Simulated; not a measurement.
# F4Ca2, PBE: a self-consistent calculation at fixed positions

Program: an electronic-structure code (development build), plane waves with its own PAW datasets. The cell is a known structure type with other elements put in, at an estimated volume. It was generated, and needn't be a real material.

## Input

Lengths are in Å, energies in eV and positions fractional. Keys for the starting density, mixing and convergence are left out.

```yaml
crystal:
  lattice:
    - [0.0, 4.383532, 4.383532]
    - [4.383532, 0.0, 4.383532]
    - [4.383532, 4.383532, 0.0]
  atoms:
    - { symbol: F, position: [0.625, 0.625, 0.625] }
    - { symbol: F, position: [0.125, 0.625, 0.625] }
    - { symbol: F, position: [0.625, 0.625, 0.125] }
    - { symbol: F, position: [0.625, 0.125, 0.625] }
    - { symbol: Ca, position: [0.0, 0.0, 0.0] }
    - { symbol: Ca, position: [0.25, 0.25, 0.25] }
kpoints:
  mp_grid: { grid: [4, 4, 4], shift: [0.0, 0.0, 0.0] }
magnetization:
  spin_polarized: false
scf:
  occupations: { method: gaussian, width: 0.1725 }
  lower_state_search: "off"
hamiltonian:
  pseudopotentials: { kind: paw }
  xc: pbe
basis:
  ecutwfc: 420
```

## Result

- Free energy: -6863.7469 eV per cell, -1143.9578 eV per atom (its zero depends on the PAW datasets)
- Energy extrapolated to zero smearing: -6863.7380 eV per cell
- Valence electrons: 48
- k-points at the start of the run: 8
- Spin: not polarised

Electrons near each atom are the smooth valence density's integral over a sphere (radii in Å: F 0.96, Ca 1.40). The spheres may overlap, only waves up to 11 Å⁻¹ are summed, and the values aren't ionic charges.

| Atom | Electrons |
|---|---|
| F 1 | 6.52 |
| F 2 | 6.52 |
| F 3 | 6.52 |
| F 4 | 6.52 |
| Ca 5 | 8.07 |
| Ca 6 | 8.07 |

Long-wave Fourier components of the smooth valence density, as its integral over the cell times exp(-iG·r), in electrons:

| h k l | d, Å | Re | Im |
|---|---|---|---|
| 0 0 1 | 5.062 | -2.23 | 2.23 |
| 0 1 0 | 5.062 | -2.23 | 2.23 |
| 1 0 0 | 5.062 | -2.23 | 2.23 |
| 1 1 1 | 5.062 | -2.23 | -2.23 |
| 1 2 1 | 3.100 | 11.4 | 0.00 |
| 2 1 1 | 3.100 | 11.4 | 0.00 |
| 0 1 -1 | 3.100 | 11.4 | 0.00 |
| 1 0 -1 | 3.100 | 11.4 | 0.00 |
| 1 1 2 | 3.100 | 11.4 | 0.00 |
| 1 -1 0 | 3.100 | 11.4 | 0.00 |
| 1 2 2 | 2.643 | 12.2 | -12.2 |
| 2 1 2 | 2.643 | 12.2 | -12.2 |
| 0 1 2 | 2.643 | 12.2 | 12.2 |
| 0 2 1 | 2.643 | 12.2 | 12.2 |

This state isn't known to be the ground state.
